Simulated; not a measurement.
# Ni2NdSi2, r2SCAN: a self-consistent calculation at fixed positions

Program: an electronic-structure code (development build), plane waves with its own PAW datasets. The cell is a known structure type with other elements put in, at an estimated volume. It was generated, and needn't be a real material.

## Input

Lengths are in Å, energies in eV and positions fractional. Keys for the starting density, mixing and convergence are left out.

```yaml
crystal:
  lattice:
    - [0.0, 4.08221, 0.0]
    - [4.08221, 0.0, 0.0]
    - [2.041105, 2.041105, -4.82443]
  atoms:
    - { symbol: Ni, position: [0.75, 0.25, 0.5] }
    - { symbol: Ni, position: [0.25, 0.75, 0.5] }
    - { symbol: Nd, position: [0.0, 0.0, 0.0] }
    - { symbol: Si, position: [0.375, 0.375, 0.25] }
    - { symbol: Si, position: [0.625, 0.625, 0.75] }
kpoints:
  mp_grid: { grid: [5, 5, 4], shift: [0.0, 0.0, 0.5] }
magnetization:
  spin_polarized: false
scf:
  occupations: { method: fermi_dirac, width: 0.0412 }
  lower_state_search: standard
hamiltonian:
  pseudopotentials: { kind: paw }
  xc: r2scan
basis:
  ecutwfc: 500
```

## Result

- Free energy: -20315.0096 eV per cell, -4063.0019 eV per atom (its zero depends on the PAW datasets)
- Energy extrapolated to zero smearing: -20314.9707 eV per cell
- Valence electrons: 58
- k-points at the start of the run: 30
- Spin: not polarised

Electrons near each atom are the smooth valence density's integral over a sphere (radii in Å: Ni 1.38, Nd 1.40, Si 1.40). The spheres may overlap, only waves up to 11 Å⁻¹ are summed, and the values aren't ionic charges.

| Atom | Electrons |
|---|---|
| Ni 1 | 17.82 |
| Ni 2 | 17.82 |
| Nd 3 | 11.55 |
| Si 4 | 3.59 |
| Si 5 | 3.59 |

Long-wave Fourier components of the smooth valence density, as its integral over the cell times exp(-iG·r), in electrons:

| h k l | d, Å | Re | Im |
|---|---|---|---|
| 0 0 1 | 4.824 | -22.0 | 0.00 |
| 0 1 0 | 3.760 | 5.77 | 0.00 |
| 0 1 1 | 3.760 | 5.77 | 0.00 |
| 1 0 0 | 3.760 | 5.77 | 0.00 |
| 1 0 1 | 3.760 | 5.77 | 0.00 |
| 1 1 1 | 2.887 | -18.8 | 0.00 |
| 1 -1 0 | 2.887 | -18.8 | 0.00 |
| 0 1 2 | 2.526 | 5.83 | 0.00 |
| 0 1 -1 | 2.526 | 5.83 | 0.00 |
| 1 0 2 | 2.526 | 5.83 | 0.00 |
| 1 0 -1 | 2.526 | 5.83 | 0.00 |
| 1 1 0 | 2.477 | 29.4 | 0.00 |
| 1 1 2 | 2.477 | 29.4 | 0.00 |
| 1 -1 1 | 2.477 | 29.4 | 0.00 |

This state isn't known to be the ground state.
